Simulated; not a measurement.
# Br6C2H2, a composed functional: a self-consistent calculation at fixed positions

Program: an electronic-structure code (development build), plane waves with its own PAW datasets. The cell matches entry 1504397 of the Crystallography Open Database, at 1.020 times its volume per atom.

## Input

Lengths are in Å, energies in eV and positions fractional. Keys for the starting density, mixing and convergence are left out.

```yaml
crystal:
  lattice:
    - [6.352823, 0.0, 0.0]
    - [-3.176412, 5.501711, 0.0]
    - [0.0, 0.0, 7.197364]
  atoms:
    - { symbol: Br, position: [0.69166, 0.63432, 0.0] }
    - { symbol: Br, position: [0.05734, 0.69166, 0.5] }
    - { symbol: Br, position: [0.36568, 0.05734, 0.0] }
    - { symbol: Br, position: [0.30834, 0.36568, 0.5] }
    - { symbol: Br, position: [0.94266, 0.30834, 0.0] }
    - { symbol: Br, position: [0.63432, 0.94266, 0.5] }
    - { symbol: C, position: [0.6667, 0.3333, 0.08] }
    - { symbol: C, position: [0.3334, 0.6667, 0.58] }
    - { symbol: H, position: [0.6667, 0.3333, 0.231] }
    - { symbol: H, position: [0.3334, 0.6667, 0.731] }
kpoints:
  mp_grid: { grid: [3, 3, 3], shift: [0.0, 0.0, 0.5] }
magnetization:
  spin_polarized: false
scf:
  occupations: { method: methfessel_paxton, width: 0.0149 }
  lower_state_search: "off"
hamiltonian:
  pseudopotentials: { kind: paw }
  xc:
    exchange: { pbe: { weight: 1.0, kappa: 0.625, mu: 0.1619 } }
    correlation: pbesol
total_charge: 1
basis:
  ecutwfc: 420
```

## Result

- Free energy: -17066.5727 eV per cell, -1706.6573 eV per atom (its zero depends on the PAW datasets)
- Energy extrapolated to zero smearing: -17066.5726 eV per cell
- Valence electrons: 51
- k-points at the start of the run: 14
- Spin: not polarised

Electrons near each atom are the smooth valence density's integral over a sphere (radii in Å: Br 1.40, C 1.06, H 0.66). The spheres may overlap, only waves up to 11 Å⁻¹ are summed, and the values aren't ionic charges.

| Atom | Electrons |
|---|---|
| Br 1 | 6.07 |
| Br 2 | 6.07 |
| Br 3 | 6.07 |
| Br 4 | 6.07 |
| Br 5 | 6.07 |
| Br 6 | 6.07 |
| C 7 | 4.06 |
| C 8 | 4.06 |
| H 9 | 0.86 |
| H 10 | 0.86 |

Long-wave Fourier components of the smooth valence density, as its integral over the cell times exp(-iG·r), in electrons:

| h k l | d, Å | Re | Im |
|---|---|---|---|
| 0 1 0 | 5.502 | -5.03 | 0.00 |
| 1 -1 0 | 5.502 | -5.04 | 0.00 |
| 1 0 0 | 5.502 | -5.04 | 0.00 |
| 0 1 1 | 4.371 | -3.67 | -9.49 |
| 0 1 -1 | 4.371 | 3.67 | -9.49 |
| 1 -1 1 | 4.371 | -3.67 | -9.49 |
| 1 -1 -1 | 4.371 | 3.66 | -9.49 |
| 1 0 1 | 4.371 | 3.67 | 9.49 |
| 1 0 -1 | 4.371 | -3.66 | 9.49 |
| 0 0 2 | 3.599 | 22.9 | -5.01 |
| 1 -2 0 | 3.176 | -2.41 | 0.00 |
| 1 1 0 | 3.176 | -2.41 | 0.00 |
| 2 -1 0 | 3.176 | -2.41 | 0.00 |
| 0 1 2 | 3.012 | -1.10 | 1.94 |

This state isn't known to be the ground state.
